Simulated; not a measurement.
# Ca4Cu4F16, a composed functional: a self-consistent calculation at fixed positions

Program: an electronic-structure code (development build), plane waves with its own PAW datasets. The cell is a slab in vacuum. It was generated, and needn't be a real material.

## Input

Lengths are in Å, energies in eV and positions fractional. Keys for the starting density, mixing and convergence are left out.

```yaml
crystal:
  lattice:
    - [6.215683, 0.0, 0.0]
    - [2.079577, -4.876617, 0.0]
    - [0.0, 0.0, 16.777329]
  atoms:
    - { symbol: Ca, position: [0.73217, 0.615268, 0.139535], spin: 0.0 }
    - { symbol: Ca, position: [0.162123, 0.414468, 0.408872], spin: 0.0 }
    - { symbol: Ca, position: [0.92287, 0.02719, 0.275659], spin: 0.0 }
    - { symbol: Ca, position: [0.359523, 0.816992, 0.55229], spin: 0.0 }
    - { symbol: Cu, position: [0.308323, 0.361585, 0.199165], spin: -1.0 }
    - { symbol: Cu, position: [0.744247, 0.11149, 0.483841], spin: 1.0 }
    - { symbol: Cu, position: [0.100816, 0.948036, 0.061018], spin: 1.0 }
    - { symbol: Cu, position: [0.539401, 0.72754, 0.343038], spin: 1.0 }
    - { symbol: F, position: [0.584055, 0.359933, 0.217754], spin: 0.0 }
    - { symbol: F, position: [0.015431, 0.156602, 0.495074], spin: 0.0 }
    - { symbol: F, position: [0.679369, 0.808348, 0.259534], spin: 0.0 }
    - { symbol: F, position: [0.105946, 0.628054, 0.539929], spin: 0.0 }
    - { symbol: F, position: [0.442093, 0.096907, 0.11615], spin: 0.0 }
    - { symbol: F, position: [0.894916, 0.871129, 0.394201], spin: 0.0 }
    - { symbol: F, position: [0.360837, 0.627441, 0.072287], spin: 0.0 }
    - { symbol: F, position: [0.82887, 0.424249, 0.35215], spin: 0.0 }
    - { symbol: F, position: [0.974594, 0.829852, 0.143619], spin: 0.0 }
    - { symbol: F, position: [0.426193, 0.611197, 0.429173], spin: 0.0 }
    - { symbol: F, position: [0.040052, 0.289404, 0.185011], spin: 0.0 }
    - { symbol: F, position: [0.488237, 0.074179, 0.471048], spin: 0.0 }
    - { symbol: F, position: [0.816748, 0.273041, 0.043767], spin: 0.0 }
    - { symbol: F, position: [0.254569, 0.035831, 0.327643], spin: 0.0 }
    - { symbol: F, position: [0.732656, 0.80722, 0.003317], spin: 0.0 }
    - { symbol: F, position: [0.180098, 0.593014, 0.292798], spin: 0.0 }
kpoints:
  mp_grid: { grid: [3, 4, 1], shift: [0.0, 0.5, 0.0] }
magnetization:
  spin_polarized: true
scf:
  occupations: { method: fermi_dirac }
hamiltonian:
  pseudopotentials: { kind: paw }
  xc: { exchange: rpbe, correlation: lda }
basis:
  ecutwfc: 420
```

## Result

- Free energy: -47150.4182 eV per cell, -1964.6008 eV per atom (its zero depends on the PAW datasets)
- Energy extrapolated to zero smearing: -47150.3208 eV per cell
- Valence electrons: 228
- k-points at the start of the run: 6
- Spin: collinear

Electrons near each atom are the smooth valence density's integral over a sphere (radii in Å: Ca 1.40, Cu 1.40, F 0.96). The spheres may overlap, only waves up to 11 Å⁻¹ are summed, and the values aren't ionic charges. The spin moments are the program's own, from other spheres that don't overlap.

| Atom | Electrons | Spin moment, μB |
|---|---|---|
| Ca 1 | 8.59 | 0.00 |
| Ca 2 | 8.60 | 0.00 |
| Ca 3 | 8.66 | 0.00 |
| Ca 4 | 8.44 | 0.00 |
| Cu 5 | 19.33 | -0.56 |
| Cu 6 | 19.55 | 0.15 |
| Cu 7 | 18.77 | 0.66 |
| Cu 8 | 19.44 | 0.70 |
| F 9 | 6.82 | -0.06 |
| F 10 | 6.77 | 0.01 |
| F 11 | 6.83 | 0.07 |
| F 12 | 6.71 | 0.00 |
| F 13 | 6.67 | -0.08 |
| F 14 | 6.80 | 0.03 |
| F 15 | 6.70 | 0.10 |
| F 16 | 6.78 | 0.08 |
| F 17 | 6.79 | 0.09 |
| F 18 | 6.80 | 0.05 |
| F 19 | 6.80 | -0.04 |
| F 20 | 6.86 | 0.01 |
| F 21 | 6.66 | 0.14 |
| F 22 | 6.78 | 0.07 |
| F 23 | 6.50 | 0.44 |
| F 24 | 6.79 | -0.04 |

Long-wave Fourier components of the smooth valence density, as its integral over the cell times exp(-iG·r), in electrons:

| h k l | d, Å | Re | Im |
|---|---|---|---|
| 0 0 1 | 16.777 | -26.6 | -122 |
| 0 0 2 | 8.389 | 22.0 | -8.27 |
| 1 0 0 | 5.718 | 2.26 | -2.79 |
| 0 0 3 | 5.592 | -17.8 | -26.9 |
| 1 0 1 | 5.412 | 8.21 | -1.91 |
| 1 0 -1 | 5.412 | 16.4 | -9.50 |
| 0 1 0 | 4.877 | 15.1 | 10.3 |
| 1 1 0 | 4.740 | 16.4 | 3.72 |
| 1 0 2 | 4.724 | -5.96 | -1.91 |
| 1 0 -2 | 4.724 | 29.2 | 22.3 |
| 0 1 1 | 4.683 | -1.48 | 8.51 |
| 0 1 -1 | 4.683 | -4.20 | -5.55 |
| 1 1 1 | 4.562 | 1.04 | -1.78 |
| 1 1 -1 | 4.562 | 1.11 | -7.74 |

This state isn't known to be the ground state.
